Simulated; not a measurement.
# Cs2Pr2Cd2Te6, RPBE: a self-consistent calculation at fixed positions

Program: an electronic-structure code (development build), plane waves with its own PAW datasets. The cell is a slab in vacuum. It was generated, and needn't be a real material.

## Input

Lengths are in Å, energies in eV and positions fractional. Keys for the starting density, mixing and convergence are left out.

```yaml
crystal:
  lattice:
    - [15.254464, 0.0, 0.0]
    - [0.865411, -4.426756, 0.0]
    - [0.0, 0.0, 23.64239684]
  atoms:
    - { symbol: Cs, position: [0.441365, 0.560378, 0.64047638] }
    - { symbol: Cs, position: [0.100522, 0.128875, 0.50280115] }
    - { symbol: Pr, position: [0.756034, 0.78101, 0.56711532] }
    - { symbol: Pr, position: [0.418007, 0.95027, 0.42305749] }
    - { symbol: Cd, position: [0.629101, 0.382538, 0.46630991] }
    - { symbol: Cd, position: [0.233966, 0.544658, 0.36452947] }
    - { symbol: Te, position: [0.799843, 0.288566, 0.47755401] }
    - { symbol: Te, position: [0.303122, 0.555469, 0.47810416] }
    - { symbol: Te, position: [0.047099, 0.635583, 0.35952362] }
    - { symbol: Te, position: [0.554345, 0.400601, 0.36355649] }
    - { symbol: Te, position: [0.555948, 0.947976, 0.52674577] }
    - { symbol: Te, position: [0.976246, 0.728041, 0.61117322] }
kpoints:
  mp_grid: { grid: [2, 4, 1], shift: [0.0, 0.5, 0.0] }
magnetization:
  spin_polarized: false
scf:
  occupations: { method: gaussian, width: 0.0381 }
  lower_state_search: "off"
hamiltonian:
  pseudopotentials: { kind: paw }
  xc: rpbe
efield:
  axis: 3
  dipole_correction: true
basis:
  ecutwfc: 420
```

## Result

- Free energy: -83712.9873 eV per cell, -6976.0823 eV per atom (its zero depends on the PAW datasets)
- Energy extrapolated to zero smearing: -83712.9569 eV per cell
- Valence electrons: 180
- k-points at the start of the run: 4
- Spin: not polarised

Electrons near each atom are the smooth valence density's integral over a sphere (radii in Å: Cs 1.40, Pr 1.40, Cd 1.40, Te 1.40). The spheres may overlap, only waves up to 11 Å⁻¹ are summed, and the values aren't ionic charges.

| Atom | Electrons |
|---|---|
| Cs 1 | 6.68 |
| Cs 2 | 6.70 |
| Pr 3 | 10.36 |
| Pr 4 | 10.34 |
| Cd 5 | 18.87 |
| Cd 6 | 18.63 |
| Te 7 | 14.19 |
| Te 8 | 14.19 |
| Te 9 | 13.96 |
| Te 10 | 14.11 |
| Te 11 | 14.21 |
| Te 12 | 13.98 |

Long-wave Fourier components of the smooth valence density, as its integral over the cell times exp(-iG·r), in electrons:

| h k l | d, Å | Re | Im |
|---|---|---|---|
| 0 0 1 | 23.642 | -149 | -28.8 |
| 1 0 0 | 14.971 | -21.8 | 1.56 |
| 1 0 1 | 12.648 | 3.04 | 0.21 |
| 1 0 -1 | 12.648 | 40.7 | -15.6 |
| 0 0 2 | 11.821 | 78.4 | 38.3 |
| 1 0 2 | 9.278 | 4.58 | 5.36 |
| 1 0 -2 | 9.278 | -48.6 | 36.2 |
| 0 0 3 | 7.881 | -12.3 | -24.8 |
| 2 0 0 | 7.486 | 8.75 | -19.1 |
| 2 0 1 | 7.136 | -19.7 | 22.2 |
| 2 0 -1 | 7.136 | 16.5 | 7.82 |
| 1 0 3 | 6.974 | 1.68 | -9.36 |
| 1 0 -3 | 6.974 | 41.1 | -49.2 |
| 2 0 2 | 6.324 | 7.13 | -18.1 |

This state isn't known to be the ground state.
